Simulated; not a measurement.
# Bi2Cl4Si2S2, PBE: a self-consistent calculation at fixed positions

Program: an electronic-structure code (development build), plane waves with its own PAW datasets. The cell is a known structure type with other elements put in, then strained and with its atoms displaced. It was generated, and needn't be a real material.

## Input

Lengths are in Å, energies in eV and positions fractional. Keys for the starting density, mixing and convergence are left out.

```yaml
crystal:
  lattice:
    - [3.900247, -0.036623, 0.056383]
    - [2.009113, -6.483893, 0.063571]
    - [-0.122127, 0.047576, -8.787146]
  atoms:
    - { symbol: Bi, position: [0.29188, 0.384025, 0.726918] }
    - { symbol: Bi, position: [0.70934, 0.571412, 0.245012] }
    - { symbol: Cl, position: [0.374578, 0.336754, 0.426846] }
    - { symbol: Cl, position: [0.622357, 0.694805, 0.964258] }
    - { symbol: Cl, position: [0.681769, 0.679819, 0.531015] }
    - { symbol: Cl, position: [0.290006, 0.292362, 0.064734] }
    - { symbol: Si, position: [0.988042, 0.014045, 0.476416] }
    - { symbol: Si, position: [0.986175, 0.023493, 0.982477] }
    - { symbol: S, position: [0.94573, 0.122134, 0.737996] }
    - { symbol: S, position: [0.069214, 0.864308, 0.238061] }
kpoints:
  mp_grid: { grid: [5, 3, 2], shift: [0.5, 0.0, 0.5] }
magnetization:
  spin_polarized: false
scf:
  occupations: { method: gaussian, width: 0.0117 }
  lower_state_search: "off"
hamiltonian:
  pseudopotentials: { kind: paw }
  xc: pbe
basis:
  ecutwfc: 420
```

## Result

- Free energy: -32187.0435 eV per cell, -3218.7043 eV per atom (its zero depends on the PAW datasets)
- Energy extrapolated to zero smearing: -32187.0426 eV per cell
- Valence electrons: 78
- k-points at the start of the run: 15
- Spin: not polarised

Electrons near each atom are the smooth valence density's integral over a sphere (radii in Å: Bi 1.40, Cl 1.28, Si 1.40, S 1.32). The spheres may overlap, only waves up to 11 Å⁻¹ are summed, and the values aren't ionic charges.

| Atom | Electrons |
|---|---|
| Bi 1 | 12.72 |
| Bi 2 | 12.72 |
| Cl 3 | 6.24 |
| Cl 4 | 6.22 |
| Cl 5 | 6.22 |
| Cl 6 | 6.20 |
| Si 7 | 3.01 |
| Si 8 | 3.04 |
| S 9 | 5.54 |
| S 10 | 5.43 |

Long-wave Fourier components of the smooth valence density, as its integral over the cell times exp(-iG·r), in electrons:

| h k l | d, Å | Re | Im |
|---|---|---|---|
| 0 0 1 | 8.784 | -1.42 | -3.02 |
| 0 1 0 | 6.465 | -17.3 | -3.10 |
| 0 1 -1 | 5.233 | -10.4 | -1.87 |
| 0 1 1 | 5.181 | 15.5 | 4.13 |
| 0 0 2 | 4.392 | -9.01 | -3.23 |
| 1 1 0 | 3.752 | -6.11 | -1.92 |
| 1 0 0 | 3.714 | -4.45 | -0.35 |
| 0 1 -2 | 3.651 | 9.94 | 1.92 |
| 0 1 2 | 3.615 | 6.32 | 5.21 |
| 1 1 -1 | 3.488 | 9.10 | -2.21 |
| 1 0 -1 | 3.450 | -9.74 | -1.24 |
| 1 1 1 | 3.413 | -10.8 | -4.84 |
| 1 0 1 | 3.392 | 11.0 | 0.15 |
| 0 2 0 | 3.232 | -2.28 | 1.04 |

This state isn't known to be the ground state.
